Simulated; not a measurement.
# LaCo2Si2, r2SCAN: a self-consistent calculation at fixed positions

Program: an electronic-structure code (development build), plane waves with its own PAW datasets. The cell is a known structure type with other elements put in, at an estimated volume. It was generated, and needn't be a real material.

## Input

Lengths are in Å, energies in eV and positions fractional. Keys for the starting density, mixing and convergence are left out.

```yaml
crystal:
  lattice:
    - [0.0, 3.965029, 0.0]
    - [3.965029, 0.0, 0.0]
    - [1.982515, 1.982515, -5.600853]
  atoms:
    - { symbol: La, position: [0.0, 0.0, 0.0] }
    - { symbol: Co, position: [0.75, 0.25, 0.5] }
    - { symbol: Co, position: [0.25, 0.75, 0.5] }
    - { symbol: Si, position: [0.375, 0.375, 0.25] }
    - { symbol: Si, position: [0.625, 0.625, 0.75] }
kpoints:
  mp_grid: { grid: [5, 5, 3], shift: [0.0, 0.0, 0.5] }
magnetization:
  spin_polarized: false
scf:
  occupations: { method: fermi_dirac }
  lower_state_search: "off"
hamiltonian:
  pseudopotentials: { kind: paw }
  xc: r2scan
basis:
  ecutwfc: 500
```

## Result

- Free energy: -17808.2311 eV per cell, -3561.6462 eV per atom (its zero depends on the PAW datasets)
- Energy extrapolated to zero smearing: -17808.1784 eV per cell
- Valence electrons: 53
- k-points at the start of the run: 24
- Spin: not polarised

Electrons near each atom are the smooth valence density's integral over a sphere (radii in Å: La 1.40, Co 1.39, Si 1.40). The spheres may overlap, only waves up to 11 Å⁻¹ are summed, and the values aren't ionic charges.

| Atom | Electrons |
|---|---|
| La 1 | 8.22 |
| Co 2 | 16.67 |
| Co 3 | 16.67 |
| Si 4 | 3.50 |
| Si 5 | 3.50 |

Long-wave Fourier components of the smooth valence density, as its integral over the cell times exp(-iG·r), in electrons:

| h k l | d, Å | Re | Im |
|---|---|---|---|
| 0 0 1 | 5.601 | -23.1 | 0.00 |
| 0 1 0 | 3.738 | 3.01 | 0.00 |
| 0 1 1 | 3.738 | 3.01 | 0.00 |
| 1 0 1 | 3.738 | 3.01 | 0.00 |
| 1 0 0 | 3.738 | 3.01 | 0.00 |
| 1 1 1 | 2.804 | -19.2 | 0.00 |
| 1 -1 0 | 2.804 | -19.2 | 0.00 |
| 0 0 2 | 2.800 | 25.9 | 0.00 |
| 0 1 -1 | 2.718 | 4.38 | 0.00 |
| 1 0 2 | 2.718 | 4.38 | 0.00 |
| 0 1 2 | 2.718 | 4.38 | 0.00 |
| 1 0 -1 | 2.718 | 4.38 | 0.00 |
| 1 1 0 | 2.507 | 25.4 | 0.00 |
| 1 1 2 | 2.507 | 25.4 | 0.00 |

This state isn't known to be the ground state.
